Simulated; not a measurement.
# P8Lu6, PBE: a self-consistent calculation at fixed positions

Program: an electronic-structure code (development build), plane waves with its own PAW datasets. The cell is a known structure type with other elements put in, at an estimated volume. It was generated, and needn't be a real material.

## Input

Lengths are in Å, energies in eV and positions fractional. Keys for the starting density, mixing and convergence are left out.

```yaml
crystal:
  lattice:
    - [-6.874556, 0.0, 2.846847]
    - [0.0, 0.0, 5.693693]
    - [0.0, 8.441479, 2.846847]
  atoms:
    - { symbol: P, position: [0.3066, 0.4442, 0.8478] }
    - { symbol: P, position: [0.6934, 0.5986, 0.1522] }
    - { symbol: P, position: [0.1934, 0.0008, 0.3478] }
    - { symbol: P, position: [0.8066, 0.542, 0.6522] }
    - { symbol: P, position: [0.8436, 0.8223, 0.0048] }
    - { symbol: P, position: [0.1564, 0.6707, 0.9952] }
    - { symbol: P, position: [0.6564, 0.9159, 0.5048] }
    - { symbol: P, position: [0.3436, 0.0771, 0.4952] }
    - { symbol: Lu, position: [0.50936, 0.16984, 0.16252] }
    - { symbol: Lu, position: [0.49064, 0.84172, 0.83748] }
    - { symbol: Lu, position: [0.99064, 0.9292, 0.66252] }
    - { symbol: Lu, position: [0.00936, 0.58236, 0.33748] }
    - { symbol: Lu, position: [0.0, 0.25, 0.0] }
    - { symbol: Lu, position: [0.5, 0.5, 0.5] }
kpoints:
  mp_grid: { grid: [3, 4, 2], shift: [0.5, 0.0, 0.0] }
magnetization:
  spin_polarized: false
scf:
  occupations: { method: fermi_dirac }
  lower_state_search: "off"
hamiltonian:
  pseudopotentials: { kind: paw }
  xc: pbe
basis:
  ecutwfc: 420
```

## Result

- Free energy: -94448.2055 eV per cell, -6746.3004 eV per atom (its zero depends on the PAW datasets)
- Energy extrapolated to zero smearing: -94448.0397 eV per cell
- Valence electrons: 190
- k-points at the start of the run: 14
- Spin: not polarised

Electrons near each atom are the smooth valence density's integral over a sphere (radii in Å: P 1.39, Lu 1.40). The spheres may overlap, only waves up to 11 Å⁻¹ are summed, and the values aren't ionic charges.

| Atom | Electrons |
|---|---|
| P 1 | 4.71 |
| P 2 | 4.71 |
| P 3 | 4.71 |
| P 4 | 4.71 |
| P 5 | 5.00 |
| P 6 | 5.00 |
| P 7 | 5.00 |
| P 8 | 5.00 |
| Lu 9 | 22.71 |
| Lu 10 | 22.71 |
| Lu 11 | 22.71 |
| Lu 12 | 22.71 |
| Lu 13 | 22.73 |
| Lu 14 | 22.73 |

Long-wave Fourier components of the smooth valence density, as its integral over the cell times exp(-iG·r), in electrons:

| h k l | d, Å | Re | Im |
|---|---|---|---|
| 1 0 1 | 5.330 | 3.23 | 0.00 |
| 1 0 -1 | 5.330 | 3.23 | 0.00 |
| 1 1 0 | 5.022 | -5.60 | 1.21 |
| 0 1 0 | 5.022 | 1.21 | 5.60 |
| 0 1 1 | 5.022 | -5.61 | 1.20 |
| 1 1 1 | 5.022 | 1.20 | 5.60 |
| 0 0 2 | 4.221 | 11.4 | -0.01 |
| 0 1 2 | 3.843 | -49.9 | -47.6 |
| 0 1 -1 | 3.843 | 47.6 | -49.9 |
| 1 1 2 | 3.843 | 47.6 | -49.9 |
| 1 1 -1 | 3.843 | -49.9 | -47.6 |
| 1 0 2 | 3.597 | 13.0 | -0.01 |
| 1 0 -2 | 3.597 | -13.0 | 0.00 |
| 2 1 0 | 3.493 | 1.96 | -1.90 |

This state isn't known to be the ground state.
